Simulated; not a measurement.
# Gd3S3I3, a composed functional: a self-consistent calculation at fixed positions

Program: an electronic-structure code (development build), plane waves with its own PAW datasets. The cell is a slab in vacuum. It was generated, and needn't be a real material.

## Input

Lengths are in Å, energies in eV and positions fractional. Keys for the starting density, mixing and convergence are left out.

```yaml
crystal:
  lattice:
    - [11.978142, 0.0, 0.0]
    - [5.426669, -9.512023, 0.0]
    - [0.0, 0.0, 20.23999978]
  atoms:
    - { symbol: Gd, position: [0.774039, 0.378806, 0.45488365] }
    - { symbol: Gd, position: [0.222778, 0.884736, 0.57955085] }
    - { symbol: Gd, position: [0.748522, 0.846943, 0.45575453] }
    - { symbol: S, position: [0.067652, 0.252848, 0.52459367] }
    - { symbol: S, position: [0.049786, 0.713771, 0.52626496] }
    - { symbol: S, position: [0.612394, 0.173842, 0.41996048] }
    - { symbol: I, position: [0.423489, 0.039481, 0.50077284] }
    - { symbol: I, position: [0.837723, 0.581801, 0.58003952] }
    - { symbol: I, position: [0.424641, 0.560884, 0.50393771] }
kpoints:
  mp_grid: { grid: [2, 2, 1], shift: [0.0, 0.5, 0.0] }
magnetization:
  spin_polarized: false
scf:
  occupations: { method: methfessel_paxton, width: 0.0631 }
  lower_state_search: "off"
hamiltonian:
  pseudopotentials: { kind: paw }
  xc:
    exchange: { pbe: { weight: 1.0, kappa: 1.169, mu: 0.2548 } }
    correlation: pbe
efield:
  axis: 3
  dipole_correction: true
basis:
  ecutwfc: 420
```

## Result

- Free energy: -53517.7971 eV per cell, -5946.4219 eV per atom (its zero depends on the PAW datasets)
- Energy extrapolated to zero smearing: -53517.8023 eV per cell
- Valence electrons: 123
- k-points at the start of the run: 2
- Spin: not polarised

Electrons near each atom are the smooth valence density's integral over a sphere (radii in Å: Gd 1.40, S 1.32, I 1.40). The spheres may overlap, only waves up to 11 Å⁻¹ are summed, and the values aren't ionic charges.

| Atom | Electrons |
|---|---|
| Gd 1 | 15.66 |
| Gd 2 | 15.65 |
| Gd 3 | 15.65 |
| S 4 | 4.93 |
| S 5 | 4.94 |
| S 6 | 4.97 |
| I 7 | 15.01 |
| I 8 | 14.99 |
| I 9 | 15.03 |

Long-wave Fourier components of the smooth valence density, as the integral over the cell of the density times exp(-iG·r), in electrons:

| h k l | d, Å | Re | Im |
|---|---|---|---|
| 0 0 1 | 20.240 | -115 | 6.35 |
| 1 0 0 | 10.404 | -9.03 | 15.0 |
| 0 0 2 | 10.120 | 92.7 | -9.79 |
| 1 1 0 | 9.865 | -5.79 | -18.1 |
| 0 1 0 | 9.512 | -2.31 | 17.5 |
| 1 0 1 | 9.253 | 22.4 | -5.20 |
| 1 0 -1 | 9.253 | -2.49 | -21.6 |
| 1 1 1 | 8.867 | 15.5 | 15.9 |
| 1 1 -1 | 8.867 | -4.49 | 16.8 |
| 0 1 1 | 8.609 | -8.78 | -17.9 |
| 0 1 -1 | 8.609 | 13.2 | -13.5 |
| 1 0 2 | 7.254 | -35.1 | -4.77 |
| 1 0 -2 | 7.254 | 10.3 | 22.8 |
| 1 1 2 | 7.064 | -21.2 | -11.3 |

This state isn't known to be the ground state. Spin polarisation was switched off, and a magnetic state may lie much lower.
